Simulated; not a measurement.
# K4F5Rb2Fe2, PBE: a self-consistent calculation at fixed positions

Program: an electronic-structure code (development build), plane waves with its own PAW datasets. The cell is a known structure type with other elements put in, then strained and with its atoms displaced. It was generated, and needn't be a real material.

## Input

Lengths are in Å, energies in eV and positions fractional. Keys for the starting density, mixing and convergence are left out.

```yaml
crystal:
  lattice:
    - [3.499307, 5.727807, 0.010728]
    - [3.562368, -5.766989, -0.03621]
    - [0.239719, -0.030024, -7.053898]
  atoms:
    - { symbol: K, position: [0.767142, 0.220013, 0.995092] }
    - { symbol: K, position: [0.215034, 0.761604, 0.998139] }
    - { symbol: F, position: [0.559564, 0.875169, 0.743871] }
    - { symbol: F, position: [0.144476, 0.445607, 0.214496] }
    - { symbol: F, position: [0.417271, 0.152737, 0.221989] }
    - { symbol: F, position: [0.870768, 0.572187, 0.770052] }
    - { symbol: Rb, position: [0.320474, 0.331334, 0.806531] }
    - { symbol: Rb, position: [0.670519, 0.677639, 0.201899] }
    - { symbol: Fe, position: [0.206779, 0.221837, 0.307575] }
    - { symbol: Fe, position: [0.828989, 0.790659, 0.689007] }
    - { symbol: F, position: [0.004761, 0.995997, 0.460923] }
    - { symbol: K, position: [0.250741, 0.763252, 0.487186] }
    - { symbol: K, position: [0.75828, 0.260551, 0.478702] }
kpoints:
  mp_grid: { grid: [3, 3, 3], shift: [0.5, 0.5, 0.5] }
magnetization:
  spin_polarized: false
scf:
  occupations: { method: fermi_dirac }
  lower_state_search: "off"
hamiltonian:
  pseudopotentials: { kind: paw }
  xc: pbe
basis:
  ecutwfc: 420
```

## Result

- Free energy: -25687.1278 eV per cell, -1975.9329 eV per atom (its zero depends on the PAW datasets)
- Energy extrapolated to zero smearing: -25686.8290 eV per cell
- Valence electrons: 121
- k-points at the start of the run: 14
- Spin: not polarised

Electrons near each atom are the smooth valence density's integral over a sphere (radii in Å: K 1.40, F 0.96, Rb 1.40, Fe 1.40). The spheres may overlap, only waves up to 11 Å⁻¹ are summed, and the values aren't ionic charges.

| Atom | Electrons |
|---|---|
| K 1 | 7.87 |
| K 2 | 7.89 |
| F 3 | 6.66 |
| F 4 | 6.73 |
| F 5 | 6.74 |
| F 6 | 6.77 |
| Rb 7 | 7.48 |
| Rb 8 | 7.49 |
| Fe 9 | 16.53 |
| Fe 10 | 16.08 |
| F 11 | 6.73 |
| K 12 | 7.87 |
| K 13 | 7.86 |

Long-wave Fourier components of the smooth valence density, as its integral over the cell times exp(-iG·r), in electrons:

| h k l | d, Å | Re | Im |
|---|---|---|---|
| 0 0 1 | 7.053 | -9.29 | -2.92 |
| 0 1 0 | 6.043 | 4.75 | 0.23 |
| 1 0 0 | 5.985 | 10.6 | -2.77 |
| 1 -1 0 | 5.747 | 13.2 | -2.82 |
| 0 1 1 | 4.673 | -39.3 | -1.26 |
| 1 0 1 | 4.627 | -36.9 | 0.52 |
| 0 1 -1 | 4.508 | 19.5 | -2.10 |
| 1 0 -1 | 4.503 | 19.0 | -2.34 |
| 1 -1 -1 | 4.473 | -15.9 | 4.01 |
| 1 -1 1 | 4.438 | -8.44 | -1.55 |
| 1 1 0 | 3.528 | -18.5 | 4.43 |
| 0 0 2 | 3.526 | -20.6 | 2.15 |
| 1 -2 0 | 3.382 | 2.93 | 0.96 |
| 2 -1 0 | 3.352 | 12.5 | -4.29 |

This state isn't known to be the ground state.
